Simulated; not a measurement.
# Ca2Ti2Si2O10, a composed functional: a self-consistent calculation at fixed positions

Program: an electronic-structure code (development build), plane waves with its own PAW datasets. The cell matches entry 9001794 of the Crystallography Open Database, at 1.030 times its volume per atom.

## Input

Lengths are in Å, energies in eV and positions fractional. Keys for the starting density, mixing and convergence are left out.

```yaml
crystal:
  lattice:
    - [-6.96002924, 0.0, 0.0]
    - [-1.26707033, -4.35476522, 2.9767982]
    - [-1.26707033, 4.35476522, 2.9767982]
  atoms:
    - { symbol: Ca, position: [0.75, 0.8334, 0.1666] }
    - { symbol: Ca, position: [0.25, 0.1666, 0.8334] }
    - { symbol: Ti, position: [0.5, 0.5, 0.5] }
    - { symbol: Ti, position: [0.0, 0.5, 0.5] }
    - { symbol: Si, position: [0.25, 0.812, 0.188] }
    - { symbol: Si, position: [0.75, 0.188, 0.812] }
    - { symbol: O, position: [0.25, 0.439, 0.561] }
    - { symbol: O, position: [0.75, 0.561, 0.439] }
    - { symbol: O, position: [0.078, 0.1078, 0.2502] }
    - { symbol: O, position: [0.422, 0.7498, 0.8922] }
    - { symbol: O, position: [0.922, 0.8922, 0.7498] }
    - { symbol: O, position: [0.578, 0.2502, 0.1078] }
    - { symbol: O, position: [0.608, 0.175, 0.607] }
    - { symbol: O, position: [0.892, 0.393, 0.825] }
    - { symbol: O, position: [0.392, 0.825, 0.393] }
    - { symbol: O, position: [0.108, 0.607, 0.175] }
kpoints:
  mp_grid: { grid: [3, 4, 4], shift: [0.0, 0.5, 0.5] }
magnetization:
  spin_polarized: false
scf:
  occupations: { method: fermi_dirac, width: 0.0133 }
  lower_state_search: "off"
hamiltonian:
  pseudopotentials: { kind: paw }
  xc: { exchange: r2scan, correlation: pbe }
basis:
  ecutwfc: 500
```

## Result

- Free energy: -15643.4074 eV per cell, -977.7130 eV per atom (its zero depends on the PAW datasets)
- Energy extrapolated to zero smearing: -15643.4074 eV per cell
- Valence electrons: 112
- k-points at the start of the run: 16
- Spin: not polarised

Electrons near each atom are the smooth valence density's integral over a sphere (radii in Å: Ca 1.40, Ti 1.40, Si 1.40, O 0.95). The spheres may overlap, only waves up to 11 Å⁻¹ are summed, and the values aren't ionic charges.

| Atom | Electrons |
|---|---|
| Ca 1 | 8.49 |
| Ca 2 | 8.49 |
| Ti 3 | 12.02 |
| Ti 4 | 12.02 |
| Si 5 | 6.90 |
| Si 6 | 6.90 |
| O 7 | 5.87 |
| O 8 | 5.87 |
| O 9 | 5.88 |
| O 10 | 5.88 |
| O 11 | 5.88 |
| O 12 | 5.88 |
| O 13 | 5.90 |
| O 14 | 5.90 |
| O 15 | 5.90 |
| O 16 | 5.90 |

Long-wave Fourier components of the smooth valence density, as its integral over the cell times exp(-iG·r), in electrons:

| h k l | d, Å | Re | Im |
|---|---|---|---|
| 0 0 1 | 4.915 | -14.7 | 0.00 |
| 0 1 0 | 4.915 | -14.7 | 0.00 |
| 1 0 1 | 4.702 | 3.83 | 0.00 |
| 1 1 0 | 4.702 | -3.83 | 0.00 |
| 0 1 -1 | 4.355 | 9.65 | 0.00 |
| 1 0 -1 | 3.404 | 1.62 | 0.00 |
| 1 -1 0 | 3.404 | -1.62 | 0.00 |
| 2 0 0 | 3.202 | 5.92 | 0.00 |
| 2 0 1 | 3.197 | -24.6 | 0.00 |
| 2 1 0 | 3.197 | -24.6 | 0.00 |
| 0 1 1 | 2.977 | 28.3 | 0.00 |
| 2 1 1 | 2.793 | -7.29 | 0.00 |
| 0 1 -2 | 2.610 | -17.7 | 0.00 |
| 0 2 -1 | 2.610 | -17.7 | 0.00 |

This state isn't known to be the ground state.
